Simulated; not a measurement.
# SSb, a composed functional: a self-consistent calculation at fixed positions

Program: an electronic-structure code (development build), plane waves with its own PAW datasets. The cell is a known structure type with other elements put in, then strained and with its atoms displaced. It was generated, and needn't be a real material.

## Input

Lengths are in Å, energies in eV and positions fractional. Keys for the starting density, mixing and convergence are left out.

```yaml
crystal:
  lattice:
    - [-0.071522, 3.014402, 3.131357]
    - [2.972411, 0.015918, 3.043917]
    - [3.028847, 2.983399, -0.040519]
  atoms:
    - { symbol: S, position: [0.020144, 0.962734, 0.005833] }
    - { symbol: Sb, position: [0.513014, 0.509744, 0.478275] }
kpoints:
  mp_grid: { grid: [5, 5, 5], shift: [0.0, 0.5, 0.0] }
magnetization:
  spin_polarized: false
scf:
  occupations: { method: fermi_dirac }
  lower_state_search: "off"
hamiltonian:
  pseudopotentials: { kind: paw }
  xc: { exchange: r2scan, correlation: pbe }
basis:
  ecutwfc: 500
```

## Result

- Free energy: -7403.8526 eV per cell, -3701.9263 eV per atom (its zero depends on the PAW datasets)
- Energy extrapolated to zero smearing: -7403.8252 eV per cell
- Valence electrons: 21
- k-points at the start of the run: 63
- Spin: not polarised

Electrons near each atom are the smooth valence density's integral over a sphere (radii in Å: S 1.32, Sb 1.40). The spheres may overlap, only waves up to 11 Å⁻¹ are summed, and the values aren't ionic charges.

| Atom | Electrons |
|---|---|
| S 1 | 5.09 |
| Sb 2 | 12.71 |

Long-wave Fourier components of the smooth valence density, as its integral over the cell times exp(-iG·r), in electrons:

| h k l | d, Å | Re | Im |
|---|---|---|---|
| 1 0 0 | 3.586 | -6.62 | 0.40 |
| 0 0 1 | 3.538 | -6.49 | -1.45 |
| 1 1 1 | 3.478 | -6.55 | 0.28 |
| 0 1 0 | 3.454 | -6.63 | 1.31 |
| 1 1 0 | 3.106 | 11.6 | -0.97 |
| 0 1 1 | 3.034 | 11.4 | 1.19 |
| 1 0 1 | 2.991 | 11.3 | 0.04 |
| 1 0 -1 | 2.217 | 7.61 | -1.53 |
| 2 1 1 | 2.171 | 7.51 | -0.63 |
| 0 1 -1 | 2.138 | 7.19 | -0.96 |
| 1 -1 0 | 2.135 | 7.28 | -0.50 |
| 1 2 1 | 2.127 | 7.22 | -0.13 |
| 1 1 2 | 2.125 | 7.23 | 0.85 |
| 2 1 0 | 1.893 | -4.84 | 1.18 |

This state isn't known to be the ground state.
